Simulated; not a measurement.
# In2N6Mo8, a composed functional: a self-consistent calculation at fixed positions

Program: an electronic-structure code (development build), plane waves with its own PAW datasets. The cell is a slab in vacuum. It was generated, and needn't be a real material.

## Input

Lengths are in Å, energies in eV and positions fractional. Keys for the starting density, mixing and convergence are left out.

```yaml
crystal:
  lattice:
    - [3.050434, 0.0, 0.0]
    - [1.528383, -23.737799, 0.0]
    - [0.0, 0.0, 19.26311732]
  atoms:
    - { symbol: In, position: [0.751983, 0.759136, 0.550767] }
    - { symbol: In, position: [0.004952, 0.259584, 0.52690441] }
    - { symbol: "N", position: [0.127398, 0.002888, 0.47180295] }
    - { symbol: "N", position: [0.408345, 0.510331, 0.54036904] }
    - { symbol: Mo, position: [0.221584, 0.849628, 0.4931939] }
    - { symbol: Mo, position: [0.477893, 0.357358, 0.55874224] }
    - { symbol: Mo, position: [0.316886, 0.663557, 0.51910278] }
    - { symbol: Mo, position: [0.053483, 0.155695, 0.45173148] }
    - { symbol: Mo, position: [0.683706, 0.954618, 0.52178987] }
    - { symbol: Mo, position: [0.922761, 0.451711, 0.49920808] }
    - { symbol: Mo, position: [0.372512, 0.553816, 0.44125776] }
    - { symbol: Mo, position: [0.135982, 0.067309, 0.55224746] }
    - { symbol: "N", position: [0.711865, 0.894626, 0.44206428] }
    - { symbol: "N", position: [0.459731, 0.397448, 0.46385454] }
    - { symbol: "N", position: [0.84299, 0.608656, 0.47982475] }
    - { symbol: "N", position: [0.590077, 0.110781, 0.50254543] }
kpoints:
  mp_grid: { grid: [6, 1, 1], shift: [0.0, 0.0, 0.0] }
magnetization:
  spin_polarized: false
scf:
  occupations: { method: methfessel_paxton, width: 0.1732 }
  lower_state_search: "off"
hamiltonian:
  pseudopotentials: { kind: paw }
  xc:
    exchange: { pbe: { weight: 1.0, kappa: 0.742, mu: 0.2319 } }
    correlation: pbe
efield:
  axis: 3
  dipole_correction: true
basis:
  ecutwfc: 420
```

## Result

- Free energy: -53205.2406 eV per cell, -3325.3275 eV per atom (its zero depends on the PAW datasets)
- Energy extrapolated to zero smearing: -53205.2407 eV per cell
- Valence electrons: 168
- k-points at the start of the run: 4
- Spin: not polarised

Electrons near each atom are the smooth valence density's integral over a sphere (radii in Å: In 1.40, N 1.02, Mo 1.40). The spheres may overlap, only waves up to 11 Å⁻¹ are summed, and the values aren't ionic charges.

| Atom | Electrons |
|---|---|
| In 1 | 11.60 |
| In 2 | 11.49 |
| N 3 | 4.64 |
| N 4 | 4.60 |
| Mo 5 | 12.53 |
| Mo 6 | 12.47 |
| Mo 7 | 12.44 |
| Mo 8 | 12.50 |
| Mo 9 | 12.53 |
| Mo 10 | 12.60 |
| Mo 11 | 12.48 |
| Mo 12 | 12.59 |
| N 13 | 4.70 |
| N 14 | 4.75 |
| N 15 | 4.80 |
| N 16 | 4.89 |

Long-wave Fourier components of the smooth valence density, as its integral over the cell times exp(-iG·r), in electrons:

| h k l | d, Å | Re | Im |
|---|---|---|---|
| 0 1 0 | 23.738 | -0.43 | -0.26 |
| 0 0 1 | 19.263 | -160 | 6.28 |
| 0 1 1 | 14.958 | 1.48 | 1.70 |
| 0 1 -1 | 14.958 | -1.15 | -2.10 |
| 0 2 0 | 11.869 | 12.7 | 0.10 |
| 0 2 1 | 10.105 | -17.4 | -6.27 |
| 0 2 -1 | 10.105 | -6.85 | 5.52 |
| 0 0 2 | 9.632 | 139 | -11.5 |
| 0 1 2 | 8.925 | -1.63 | -1.91 |
| 0 1 -2 | 8.925 | 2.73 | 4.75 |
| 0 3 0 | 7.913 | -2.90 | -4.65 |
| 0 2 2 | 7.479 | 19.9 | 11.8 |
| 0 2 -2 | 7.479 | 1.34 | -9.58 |
| 0 3 1 | 7.319 | 12.7 | 16.0 |

This state isn't known to be the ground state.
